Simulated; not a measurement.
# Rh4Th2, r2SCAN: a self-consistent calculation at fixed positions

Program: an electronic-structure code (development build), plane waves with its own PAW datasets. The cell is a known structure type with other elements put in, then strained and with its atoms displaced. It was generated, and needn't be a real material.

## Input

Lengths are in Å, energies in eV and positions fractional. Keys for the starting density, mixing and convergence are left out.

```yaml
crystal:
  lattice:
    - [-0.053079, 3.887797, 3.736867]
    - [3.808762, -0.067755, 3.751543]
    - [3.707854, 3.801565, 0.033153]
  atoms:
    - { symbol: Rh, position: [0.617596, 0.621705, 0.616496] }
    - { symbol: Rh, position: [0.151149, 0.656778, 0.577964] }
    - { symbol: Rh, position: [0.562529, 0.625491, 0.184142] }
    - { symbol: Rh, position: [0.598949, 0.091977, 0.664134] }
    - { symbol: Th, position: [0.003026, 0.973761, 0.011104] }
    - { symbol: Th, position: [0.243217, 0.225243, 0.268839] }
kpoints:
  mp_grid: { grid: [4, 4, 4], shift: [0.0, 0.0, 0.0] }
magnetization:
  spin_polarized: false
scf:
  occupations: { method: cold, width: 0.0108 }
  lower_state_search: "off"
hamiltonian:
  pseudopotentials: { kind: paw }
  xc: r2scan
basis:
  ecutwfc: 500
```

## Result

- Free energy: -52152.5729 eV per cell, -8692.0955 eV per atom (its zero depends on the PAW datasets)
- Energy extrapolated to zero smearing: -52152.5728 eV per cell
- Valence electrons: 92
- k-points at the start of the run: 36
- Spin: not polarised

Electrons near each atom are the smooth valence density's integral over a sphere (radii in Å: Rh 1.40, Th 1.40). The spheres may overlap, only waves up to 11 Å⁻¹ are summed, and the values aren't ionic charges.

| Atom | Electrons |
|---|---|
| Rh 1 | 16.56 |
| Rh 2 | 16.87 |
| Rh 3 | 16.88 |
| Rh 4 | 16.48 |
| Th 5 | 8.72 |
| Th 6 | 8.75 |

Long-wave Fourier components of the smooth valence density, as its integral over the cell times exp(-iG·r), in electrons:

| h k l | d, Å | Re | Im |
|---|---|---|---|
| 0 1 0 | 4.452 | -7.67 | 17.4 |
| 1 0 0 | 4.428 | -18.7 | 4.28 |
| 1 1 1 | 4.350 | -13.4 | -11.4 |
| 0 0 1 | 4.299 | -17.6 | 7.54 |
| 1 0 1 | 3.876 | -1.75 | -0.13 |
| 0 1 1 | 3.782 | 7.20 | -0.46 |
| 1 1 0 | 3.727 | 5.53 | -1.03 |
| 1 -1 0 | 2.763 | 5.40 | 3.13 |
| 2 1 1 | 2.694 | 4.97 | 7.82 |
| 0 1 -1 | 2.680 | 5.96 | -11.2 |
| 1 2 1 | 2.672 | 5.78 | -5.55 |
| 1 1 2 | 2.654 | 5.98 | 2.55 |
| 1 0 -1 | 2.638 | 8.25 | 1.94 |
| 2 0 1 | 2.350 | 15.5 | 12.8 |

This state isn't known to be the ground state.
